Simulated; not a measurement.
# SrGaHSi, a composed functional: a self-consistent calculation at fixed positions

Program: an electronic-structure code (development build), plane waves with its own PAW datasets. The cell matches entry 4124020 of the Crystallography Open Database, at 1.007 times its volume per atom.

## Input

Lengths are in Å, energies in eV and positions fractional. Keys for the starting density, mixing and convergence are left out.

```yaml
crystal:
  lattice:
    - [2.098812, 3.635248, 0.0]
    - [-2.098812, 3.635248, 0.0]
    - [0.0, 0.0, 5.013876]
  atoms:
    - { symbol: Sr, position: [0.0, 0.0, 0.0] }
    - { symbol: Ga, position: [0.6667, 0.6666, 0.5494] }
    - { symbol: H, position: [0.6667, 0.6666, 0.9031] }
    - { symbol: Si, position: [0.3333, 0.3334, 0.4444] }
kpoints:
  mp_grid: { grid: [3, 3, 2], shift: [0, 0, 0] }
magnetization:
  spin_polarized: false
scf:
  occupations: { method: fermi_dirac }
hamiltonian:
  pseudopotentials: { kind: paw }
  xc: { preset: r2scan0, exx: 0.362 }
basis:
  ecutwfc: 500
```

## Result

The hybrid ran on the mesh above. Its free energy and density were then corrected to a 5×5×4 mesh, by adding the change that an r2SCAN run showed between the two meshes.

- Free energy: -8000.2225 eV per cell, -2000.0556 eV per atom (its zero depends on the PAW datasets)
- Valence electrons: 28
- k-points at the start of the run: 8
- Spin: not polarised

Electrons near each atom are the smooth valence density's integral over a sphere (radii in Å: Sr 1.40, Ga 1.40, H 0.66, Si 1.40). The spheres may overlap, only waves up to 11 Å⁻¹ are summed, and the values aren't ionic charges.

| Atom | Electrons |
|---|---|
| Sr 1 | 7.99 |
| Ga 2 | 12.21 |
| H 3 | 0.69 |
| Si 4 | 3.35 |

Long-wave Fourier components of the smooth valence density, as its integral over the cell times exp(-iG·r), in electrons:

| h k l | d, Å | Re | Im |
|---|---|---|---|
| 0 0 1 | 5.014 | -5.20 | 3.01 |
| 0 1 0 | 3.635 | -0.72 | 7.81 |
| 1 0 0 | 3.635 | -0.72 | 7.81 |
| 1 1 0 | 3.635 | -0.72 | -7.81 |
| 0 1 1 | 2.943 | 5.88 | -7.47 |
| 0 1 -1 | 2.943 | 12.0 | -4.69 |
| 1 0 1 | 2.943 | 5.87 | -7.47 |
| 1 0 -1 | 2.943 | 12.0 | -4.70 |
| 1 1 1 | 2.943 | 12.0 | 4.70 |
| 1 1 -1 | 2.943 | 5.87 | 7.47 |
| 0 0 2 | 2.507 | 10.8 | -3.87 |
| 1 2 0 | 2.099 | 10.3 | 0.00 |
| 1 -1 0 | 2.099 | 10.3 | 0.00 |
| 2 1 0 | 2.099 | 10.3 | 0.00 |

This state isn't known to be the ground state.
